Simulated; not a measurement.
# K2Zn2Sb2, r2SCAN: a self-consistent calculation at fixed positions

Program: an electronic-structure code (development build), plane waves with its own PAW datasets. The cell is a known structure type with other elements put in, at an estimated volume, with no exact symmetry. It was generated, and needn't be a real material.

## Input

Lengths are in Å, energies in eV and positions fractional. Keys for the starting density, mixing and convergence are left out.

```yaml
crystal:
  lattice:
    - [4.50372762, 0.01412874, 0.03751139]
    - [-2.23962796, 3.72705201, -0.13438481]
    - [0.09075524, -0.32302983, 10.51222739]
  atoms:
    - { symbol: K, position: [0.964656, 0.024525, 0.008931] }
    - { symbol: K, position: [0.999807, 0.072811, 0.496954] }
    - { symbol: Zn, position: [0.31283, 0.628688, 0.760732] }
    - { symbol: Zn, position: [0.71988, 0.391324, 0.227823] }
    - { symbol: Sb, position: [0.269692, 0.694117, 0.24976] }
    - { symbol: Sb, position: [0.7182, 0.35829, 0.746615] }
kpoints:
  mp_grid: { grid: [5, 5, 2], shift: [0.0, 0.0, 0.5] }
magnetization:
  spin_polarized: false
scf:
  occupations: { method: methfessel_paxton, width: 0.1007 }
  lower_state_search: "off"
hamiltonian:
  pseudopotentials: { kind: paw }
  xc: r2scan
basis:
  ecutwfc: 500
```

## Result

- Free energy: -22735.7609 eV per cell, -3789.2935 eV per atom (its zero depends on the PAW datasets)
- Energy extrapolated to zero smearing: -22735.7612 eV per cell
- Valence electrons: 72
- k-points at the start of the run: 25
- Spin: not polarised

Electrons near each atom are the smooth valence density's integral over a sphere (radii in Å: K 1.40, Zn 1.40, Sb 1.40). The spheres may overlap, only waves up to 11 Å⁻¹ are summed, and the values aren't ionic charges.

| Atom | Electrons |
|---|---|
| K 1 | 7.86 |
| K 2 | 7.85 |
| Zn 3 | 11.41 |
| Zn 4 | 11.58 |
| Sb 5 | 13.47 |
| Sb 6 | 13.34 |

Long-wave Fourier components of the smooth valence density, as the integral over the cell of the density times exp(-iG·r), in electrons:

| h k l | d, Å | Re | Im |
|---|---|---|---|
| 0 0 1 | 10.496 | 2.10 | -0.53 |
| 0 0 2 | 5.248 | -31.2 | -2.57 |
| 1 0 0 | 3.867 | 3.19 | 1.77 |
| 1 -1 0 | 3.843 | -13.6 | 1.88 |
| 0 1 0 | 3.729 | -12.7 | -0.97 |
| 1 -1 1 | 3.664 | -4.15 | 2.01 |
| 1 0 -1 | 3.649 | 2.32 | 4.81 |
| 1 0 1 | 3.609 | -3.40 | -1.32 |
| 0 1 -1 | 3.584 | -5.89 | 4.09 |
| 1 -1 -1 | 3.555 | 3.16 | -3.58 |
| 0 0 3 | 3.499 | -5.02 | -1.85 |
| 0 1 1 | 3.447 | 4.07 | -1.05 |
| 1 -1 2 | 3.171 | 27.9 | 7.22 |
| 1 0 -2 | 3.139 | 14.3 | 1.34 |

This state isn't known to be the ground state.
